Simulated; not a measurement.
# Os3Tb3Ga9, PBE: a self-consistent calculation at fixed positions

Program: an electronic-structure code (development build), plane waves with its own PAW datasets. The cell is a slab in vacuum. It was generated, and needn't be a real material.

## Input

Lengths are in Å, energies in eV and positions fractional. Keys for the starting density, mixing and convergence are left out.

```yaml
crystal:
  lattice:
    - [6.32831, 0.0, 0.0]
    - [-0.06978, -6.398622, 0.0]
    - [0.0, 0.0, 15.303384]
  atoms:
    - { symbol: Os, position: [0.4944, 0.56366, 0.06622] }
    - { symbol: Os, position: [0.485798, 0.989548, 0.262731] }
    - { symbol: Os, position: [0.959762, 0.525071, 0.254101] }
    - { symbol: Tb, position: [0.994646, 0.998905, 0.276108] }
    - { symbol: Tb, position: [0.018665, 0.500966, 0.060185] }
    - { symbol: Tb, position: [0.526374, 0.009202, 0.059013] }
    - { symbol: Ga, position: [0.015138, 0.980967, 0.063275] }
    - { symbol: Ga, position: [0.276832, 0.291152, 0.164833] }
    - { symbol: Ga, position: [0.291037, 0.277863, 0.354009] }
    - { symbol: Ga, position: [0.30719, 0.71612, 0.353241] }
    - { symbol: Ga, position: [0.268791, 0.753425, 0.154899] }
    - { symbol: Ga, position: [0.722739, 0.732752, 0.176808] }
    - { symbol: Ga, position: [0.672225, 0.675312, 0.353767] }
    - { symbol: Ga, position: [0.711229, 0.284042, 0.372856] }
    - { symbol: Ga, position: [0.704907, 0.261081, 0.173319] }
kpoints:
  mp_grid: { grid: [3, 3, 1], shift: [0.5, 0.0, 0.0] }
magnetization:
  spin_polarized: false
scf:
  occupations: { method: fermi_dirac, width: 0.0474 }
  lower_state_search: "off"
hamiltonian:
  pseudopotentials: { kind: paw }
  xc: pbe
basis:
  ecutwfc: 420
```

## Result

- Free energy: -98013.1477 eV per cell, -6534.2098 eV per atom (its zero depends on the PAW datasets)
- Energy extrapolated to zero smearing: -98012.7574 eV per cell
- Valence electrons: 222
- k-points at the start of the run: 5
- Spin: not polarised

Electrons near each atom are the smooth valence density's integral over a sphere (radii in Å: Os 1.40, Tb 1.40, Ga 1.40). The spheres may overlap, only waves up to 11 Å⁻¹ are summed, and the values aren't ionic charges.

| Atom | Electrons |
|---|---|
| Os 1 | 14.83 |
| Os 2 | 14.92 |
| Os 3 | 14.83 |
| Tb 4 | 16.99 |
| Tb 5 | 17.02 |
| Tb 6 | 17.04 |
| Ga 7 | 11.92 |
| Ga 8 | 12.17 |
| Ga 9 | 11.90 |
| Ga 10 | 12.08 |
| Ga 11 | 12.56 |
| Ga 12 | 12.57 |
| Ga 13 | 12.17 |
| Ga 14 | 11.91 |
| Ga 15 | 12.26 |

Long-wave Fourier components of the smooth valence density, as its integral over the cell times exp(-iG·r), in electrons:

| h k l | d, Å | Re | Im |
|---|---|---|---|
| 0 0 1 | 15.303 | 49.0 | -158 |
| 0 0 2 | 7.652 | -36.4 | -29.0 |
| 0 1 0 | 6.399 | -1.69 | 8.61 |
| 1 0 0 | 6.328 | -10.1 | 1.04 |
| 0 1 1 | 5.903 | 6.66 | 5.93 |
| 0 1 -1 | 5.903 | -4.63 | 9.40 |
| 1 0 1 | 5.848 | 3.46 | 0.94 |
| 1 0 -1 | 5.848 | -0.21 | -8.16 |
| 0 0 3 | 5.101 | 28.1 | -31.2 |
| 0 1 2 | 4.909 | -3.86 | -0.96 |
| 0 1 -2 | 4.909 | -15.5 | -0.84 |
| 1 0 2 | 4.876 | -10.8 | -6.12 |
| 1 0 -2 | 4.876 | -4.76 | -1.43 |
| 1 -1 0 | 4.524 | -13.0 | 0.75 |

This state isn't known to be the ground state.
